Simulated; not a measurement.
# Cl2Pd3Cs, PBE: a self-consistent calculation at fixed positions

Program: an electronic-structure code (development build), plane waves with its own PAW datasets. The cell is a known structure type with other elements put in, then strained and with its atoms displaced. It was generated, and needn't be a real material.

## Input

Lengths are in Å, energies in eV and positions fractional. Keys for the starting density, mixing and convergence are left out.

```yaml
crystal:
  lattice:
    - [6.250848, 0.072259, 0.14838]
    - [-3.062846, 5.303061, 0.023219]
    - [0.122961, 0.09321, 5.215324]
  atoms:
    - { symbol: Cl, position: [0.669261, 0.338358, 0.30414] }
    - { symbol: Cl, position: [0.325824, 0.666274, 0.699417] }
    - { symbol: Pd, position: [0.49373, 0.996985, 0.008028] }
    - { symbol: Pd, position: [0.993231, 0.495084, 0.003906] }
    - { symbol: Pd, position: [0.507048, 0.500572, 0.006507] }
    - { symbol: Cs, position: [0.98829, 0.982044, 0.501876] }
kpoints:
  mp_grid: { grid: [4, 4, 4], shift: [0.5, 0.5, 0.0] }
magnetization:
  spin_polarized: false
scf:
  occupations: { method: fermi_dirac, width: 0.1061 }
  lower_state_search: "off"
hamiltonian:
  pseudopotentials: { kind: paw }
  xc: pbe
basis:
  ecutwfc: 420
```

## Result

- Free energy: -28750.3710 eV per cell, -4791.7285 eV per atom (its zero depends on the PAW datasets)
- Energy extrapolated to zero smearing: -28750.2873 eV per cell
- Valence electrons: 77
- k-points at the start of the run: 32
- Spin: not polarised

Electrons near each atom are the smooth valence density's integral over a sphere (radii in Å: Cl 1.28, Pd 1.40, Cs 1.40). The spheres may overlap, only waves up to 11 Å⁻¹ are summed, and the values aren't ionic charges.

| Atom | Electrons |
|---|---|
| Cl 1 | 6.33 |
| Cl 2 | 6.27 |
| Pd 3 | 17.11 |
| Pd 4 | 17.24 |
| Pd 5 | 17.13 |
| Cs 6 | 6.68 |

Long-wave Fourier components of the smooth valence density, as its integral over the cell times exp(-iG·r), in electrons:

| h k l | d, Å | Re | Im |
|---|---|---|---|
| 1 0 0 | 5.442 | -14.8 | 1.11 |
| 1 -1 0 | 5.338 | -15.2 | -1.55 |
| 0 1 0 | 5.336 | -15.3 | 0.65 |
| 0 0 1 | 5.208 | 36.8 | -1.68 |
| 1 0 1 | 3.878 | -9.22 | 1.34 |
| 0 1 1 | 3.795 | -23.5 | -0.20 |
| 1 -1 1 | 3.770 | -23.5 | -0.44 |
| 1 -1 -1 | 3.687 | -9.05 | -0.97 |
| 0 1 -1 | 3.663 | -9.03 | -0.87 |
| 1 0 -1 | 3.657 | -23.2 | -0.74 |
| 2 -1 0 | 3.122 | -1.58 | 1.53 |
| 1 1 0 | 3.120 | -1.63 | -1.56 |
| 1 -2 0 | 3.062 | -1.79 | 0.05 |
| 1 1 1 | 2.743 | -15.6 | -1.97 |

This state isn't known to be the ground state.
